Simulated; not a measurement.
# Ir4, a composed functional: a self-consistent calculation at fixed positions

Program: an electronic-structure code (development build), plane waves with its own PAW datasets. The cell is a known structure type with other elements put in, at an estimated volume. It was generated, and needn't be a real material.

## Input

Lengths are in Å, energies in eV and positions fractional. Keys for the starting density, mixing and convergence are left out.

```yaml
crystal:
  lattice:
    - [-3.17955816, 0.0, 0.0]
    - [0.0, -3.89386923, 0.0]
    - [1.58977858, 0.0, 4.79111458]
  atoms:
    - { symbol: Ir, position: [0.11, 0.94, 0.22], spin: 1.0 }
    - { symbol: Ir, position: [0.61, 0.56, 0.22], spin: 1.0 }
    - { symbol: Ir, position: [0.89, 0.06, 0.78], spin: 1.0 }
    - { symbol: Ir, position: [0.39, 0.44, 0.78], spin: 1.0 }
kpoints:
  mp_grid: { grid: [4, 3, 2], shift: [0, 0, 0] }
magnetization:
  spin_polarized: true
scf:
  occupations: { method: fermi_dirac }
hamiltonian:
  pseudopotentials: { kind: paw }
  xc:
    exchange: hjs_pbesol
    correlation: pbesol
    exx: { coeff: 0.22, omega: 0.164 }
basis:
  ecutwfc: 420
```

## Result

The hybrid ran on the mesh above. Its free energy and density were then corrected to a 6×5×4 mesh, by adding the change that a PBEsol run showed between the two meshes.

- Free energy: -47315.7647 eV per cell, -11828.9412 eV per atom (its zero depends on the PAW datasets)
- Valence electrons: 68
- k-points at the start of the run: 12
- Spin: collinear, with every site's spin moment under 0.01 μB

Electrons near each atom are the smooth valence density's integral over a sphere (radii in Å: Ir 1.40). The spheres may overlap, only waves up to 11 Å⁻¹ are summed, and the values aren't ionic charges.

| Atom | Electrons |
|---|---|
| Ir 1 | 17.15 |
| Ir 2 | 17.15 |
| Ir 3 | 17.15 |
| Ir 4 | 17.15 |

Long-wave Fourier components of the smooth valence density, as its integral over the cell times exp(-iG·r), in electrons:

| h k l | d, Å | Re | Im |
|---|---|---|---|
| 0 0 1 | 4.791 | 10.3 | 0.00 |
| 0 1 1 | 3.022 | 14.6 | 0.00 |
| 0 1 -1 | 3.022 | -14.6 | 0.00 |
| 0 0 2 | 2.396 | -28.3 | 0.00 |
| 1 1 -1 | 2.385 | 21.7 | 0.00 |
| 1 -1 -1 | 2.385 | 21.7 | 0.00 |
| 1 1 0 | 2.385 | 21.7 | 0.00 |
| 1 -1 0 | 2.385 | 21.7 | 0.00 |
| 0 1 2 | 2.040 | 3.41 | 0.00 |
| 0 1 -2 | 2.040 | -3.41 | 0.00 |
| 1 1 1 | 1.950 | -9.54 | 0.00 |
| 1 1 -2 | 1.950 | -9.53 | 0.00 |
| 1 -1 1 | 1.950 | -9.54 | 0.00 |
| 1 -1 -2 | 1.950 | -9.53 | 0.00 |

This state isn't known to be the ground state.
